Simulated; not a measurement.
# Cu3SnSe4, r2SCAN: a self-consistent calculation at fixed positions

Program: an electronic-structure code (development build), plane waves with its own PAW datasets. The cell is a known structure type with other elements put in, at an estimated volume. It was generated, and needn't be a real material.

## Input

Lengths are in Å, energies in eV and positions fractional. Keys for the starting density, mixing and convergence are left out.

```yaml
crystal:
  lattice:
    - [0.0, 5.620675, 0.0]
    - [5.620675, 0.0, 0.0]
    - [2.810338, 2.810338, -5.599924]
  atoms:
    - { symbol: Cu, position: [0.5, 0.5, 0.0] }
    - { symbol: Sn, position: [0.0, 0.0, 0.0] }
    - { symbol: Se, position: [0.61081, 0.61081, 0.26258] }
    - { symbol: Se, position: [0.38919, 0.87339, 0.73742] }
    - { symbol: Se, position: [0.12661, 0.12661, 0.26258] }
    - { symbol: Se, position: [0.87339, 0.38919, 0.73742] }
    - { symbol: Cu, position: [0.75, 0.25, 0.5] }
    - { symbol: Cu, position: [0.25, 0.75, 0.5] }
kpoints:
  mp_grid: { grid: [4, 4, 3], shift: [0.0, 0.0, 0.0] }
magnetization:
  spin_polarized: false
scf:
  occupations: { method: fermi_dirac }
  lower_state_search: "off"
hamiltonian:
  pseudopotentials: { kind: paw }
  xc: r2scan
basis:
  ecutwfc: 500
```

## Result

- Free energy: -47847.6169 eV per cell, -5980.9521 eV per atom (its zero depends on the PAW datasets)
- Energy extrapolated to zero smearing: -47847.5604 eV per cell
- Valence electrons: 135
- k-points at the start of the run: 17
- Spin: not polarised

Electrons near each atom are the smooth valence density's integral over a sphere (radii in Å: Cu 1.40, Sn 1.40, Se 1.40). The spheres may overlap, only waves up to 11 Å⁻¹ are summed, and the values aren't ionic charges.

| Atom | Electrons |
|---|---|
| Cu 1 | 18.56 |
| Sn 2 | 12.33 |
| Se 3 | 15.17 |
| Se 4 | 15.17 |
| Se 5 | 15.17 |
| Se 6 | 15.17 |
| Cu 7 | 18.62 |
| Cu 8 | 18.62 |

Long-wave Fourier components of the smooth valence density, as its integral over the cell times exp(-iG·r), in electrons:

| h k l | d, Å | Re | Im |
|---|---|---|---|
| 0 0 1 | 5.600 | -10.3 | 0.00 |
| 0 1 0 | 5.024 | -7.89 | 0.00 |
| 1 0 0 | 5.024 | -7.89 | 0.00 |
| 0 1 1 | 5.024 | -7.89 | 0.00 |
| 1 0 1 | 5.024 | -7.89 | 0.00 |
| 1 1 1 | 3.974 | -6.26 | 0.00 |
| 1 -1 0 | 3.974 | -6.26 | 0.00 |
| 1 1 0 | 3.241 | 53.8 | -45.4 |
| 1 -1 1 | 3.241 | 53.8 | -45.4 |
| 1 -1 -1 | 3.241 | 53.8 | 45.4 |
| 1 1 2 | 3.241 | 53.8 | 45.4 |
| 0 1 2 | 3.110 | -4.82 | 0.00 |
| 0 1 -1 | 3.110 | -4.81 | 0.00 |
| 1 0 2 | 3.110 | -4.82 | 0.00 |

This state isn't known to be the ground state.
